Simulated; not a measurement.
# W6Te4, a composed functional: a self-consistent calculation at fixed positions

Program: an electronic-structure code (development build), plane waves with its own PAW datasets. The cell is a known structure type with other elements put in, at an estimated volume. It was generated, and needn't be a real material.

## Input

Lengths are in Å, energies in eV and positions fractional. Keys for the starting density, mixing and convergence are left out.

```yaml
crystal:
  lattice:
    - [6.663583, 0.0, 0.0]
    - [0.0, 6.663583, 0.0]
    - [0.0, 0.0, 6.663583]
  atoms:
    - { symbol: W, position: [0.0, 0.5, 0.5] }
    - { symbol: W, position: [0.0, 0.5, 0.0] }
    - { symbol: W, position: [0.5, 0.0, 0.5] }
    - { symbol: W, position: [0.0, 0.0, 0.5] }
    - { symbol: W, position: [0.5, 0.0, 0.0] }
    - { symbol: W, position: [0.5, 0.5, 0.0] }
    - { symbol: Te, position: [0.25, 0.25, 0.25] }
    - { symbol: Te, position: [0.25, 0.75, 0.75] }
    - { symbol: Te, position: [0.75, 0.75, 0.25] }
    - { symbol: Te, position: [0.75, 0.25, 0.75] }
kpoints:
  mp_grid: { grid: [2, 2, 2], shift: [0, 0, 0] }
magnetization:
  spin_polarized: false
scf:
  occupations: { method: fermi_dirac }
hamiltonian:
  pseudopotentials: { kind: paw }
  xc: { preset: r2scan0, exx: 0.061 }
basis:
  ecutwfc: 500
```

## Result

The hybrid ran on the mesh above. Its free energy and density were then corrected to a 3×3×3 mesh, by adding the change that an r2SCAN run showed between the two meshes.

- Free energy: -90335.0868 eV per cell, -9033.5087 eV per atom (its zero depends on the PAW datasets)
- Valence electrons: 148
- k-points at the start of the run: 4
- Spin: not polarised

Electrons near each atom are the smooth valence density's integral over a sphere (radii in Å: W 1.40, Te 1.40). The spheres may overlap, only waves up to 11 Å⁻¹ are summed, and the values aren't ionic charges.

| Atom | Electrons |
|---|---|
| W 1 | 12.03 |
| W 2 | 12.03 |
| W 3 | 12.03 |
| W 4 | 12.03 |
| W 5 | 12.03 |
| W 6 | 12.03 |
| Te 7 | 14.15 |
| Te 8 | 14.15 |
| Te 9 | 14.15 |
| Te 10 | 14.15 |

Long-wave Fourier components of the smooth valence density, as its integral over the cell times exp(-iG·r), in electrons:

| h k l | d, Å | Re | Im |
|---|---|---|---|
| 0 1 1 | 4.712 | -20.9 | 0.00 |
| 0 1 -1 | 4.712 | -20.9 | 0.00 |
| 1 0 1 | 4.712 | -20.9 | 0.00 |
| 1 0 -1 | 4.712 | -20.9 | 0.00 |
| 1 1 0 | 4.712 | -20.9 | 0.00 |
| 1 -1 0 | 4.712 | -20.9 | 0.00 |
| 1 1 1 | 3.847 | 0.00 | 44.7 |
| 1 1 -1 | 3.847 | 0.00 | -44.7 |
| 1 -1 1 | 3.847 | 0.00 | -44.7 |
| 1 -1 -1 | 3.847 | 0.00 | 44.7 |
| 0 0 2 | 3.332 | 8.02 | 0.00 |
| 0 2 0 | 3.332 | 8.02 | 0.00 |
| 2 0 0 | 3.332 | 8.02 | 0.00 |
| 1 1 2 | 2.720 | -12.8 | 0.00 |

This state isn't known to be the ground state.
